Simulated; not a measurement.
# P2F2Au2Sc4Ga4, r2SCAN: a self-consistent calculation at fixed positions

Program: an electronic-structure code (development build), plane waves with its own PAW datasets. The cell is a stack of two films. It was generated, and needn't be a real material.

## Input

Lengths are in Å, energies in eV and positions fractional. Keys for the starting density, mixing and convergence are left out.

```yaml
crystal:
  lattice:
    - [3.688425, -8.7e-05, -0.000193]
    - [-8.8e-05, 3.751478, -0.000626]
    - [-0.000964, -0.003073, 18.405587]
  atoms:
    - { symbol: P, position: [0.763475, 0.288516, 0.317057] }
    - { symbol: P, position: [0.288463, 0.780445, 0.322405] }
    - { symbol: F, position: [0.323404, 0.251955, 0.103526] }
    - { symbol: F, position: [0.767587, 0.758141, 0.164546] }
    - { symbol: Au, position: [0.273205, 0.301768, 0.21917] }
    - { symbol: Au, position: [0.83658, 0.797648, 0.054555] }
    - { symbol: Sc, position: [0.523633, 0.823348, 0.456423] }
    - { symbol: Sc, position: [0.590856, 0.293101, 0.760836] }
    - { symbol: Sc, position: [0.103552, 0.791752, 0.599031] }
    - { symbol: Sc, position: [0.172406, 0.37546, 0.930825] }
    - { symbol: Ga, position: [0.568967, 0.286739, 0.580288] }
    - { symbol: Ga, position: [0.566484, 0.775162, 0.891044] }
    - { symbol: Ga, position: [0.124187, 0.275096, 0.483788] }
    - { symbol: Ga, position: [0.092216, 0.805744, 0.790631] }
kpoints:
  mp_grid: { grid: [5, 5, 1], shift: [0.0, 0.0, 0.0] }
magnetization:
  spin_polarized: false
scf:
  occupations: { method: fermi_dirac }
  lower_state_search: "off"
hamiltonian:
  pseudopotentials: { kind: paw }
  xc: r2scan
basis:
  ecutwfc: 500
```

## Result

- Free energy: -53186.1778 eV per cell, -3799.0127 eV per atom (its zero depends on the PAW datasets)
- Energy extrapolated to zero smearing: -53186.0492 eV per cell
- Valence electrons: 158
- k-points at the start of the run: 13
- Spin: not polarised

Electrons near each atom are the smooth valence density's integral over a sphere (radii in Å: P 1.39, F 0.96, Au 1.40, Sc 1.40, Ga 1.40). The spheres may overlap, only waves up to 11 Å⁻¹ are summed, and the values aren't ionic charges.

| Atom | Electrons |
|---|---|
| P 1 | 4.34 |
| P 2 | 4.39 |
| F 3 | 6.66 |
| F 4 | 6.69 |
| Au 5 | 17.72 |
| Au 6 | 17.65 |
| Sc 7 | 9.77 |
| Sc 8 | 9.53 |
| Sc 9 | 9.62 |
| Sc 10 | 9.57 |
| Ga 11 | 12.48 |
| Ga 12 | 12.44 |
| Ga 13 | 12.53 |
| Ga 14 | 12.34 |

Long-wave Fourier components of the smooth valence density, as its integral over the cell times exp(-iG·r), in electrons:

| h k l | d, Å | Re | Im |
|---|---|---|---|
| 0 0 1 | 18.406 | 6.77 | 0.43 |
| 0 0 2 | 9.203 | 9.07 | -8.94 |
| 0 0 3 | 6.135 | -30.9 | 7.21 |
| 0 0 4 | 4.601 | 8.68 | -11.0 |
| 0 1 0 | 3.752 | -1.03 | 1.45 |
| 1 0 0 | 3.688 | -4.34 | -11.4 |
| 0 0 5 | 3.681 | 5.69 | -5.34 |
| 0 1 -1 | 3.676 | 10.7 | 17.1 |
| 0 1 1 | 3.676 | -12.4 | 21.6 |
| 1 0 -1 | 3.617 | 11.0 | 10.6 |
| 1 0 1 | 3.616 | -0.21 | 8.21 |
| 0 1 -2 | 3.474 | 13.1 | 8.07 |
| 0 1 2 | 3.474 | -6.24 | 6.87 |
| 1 0 -2 | 3.424 | -2.59 | 13.8 |

This state isn't known to be the ground state.
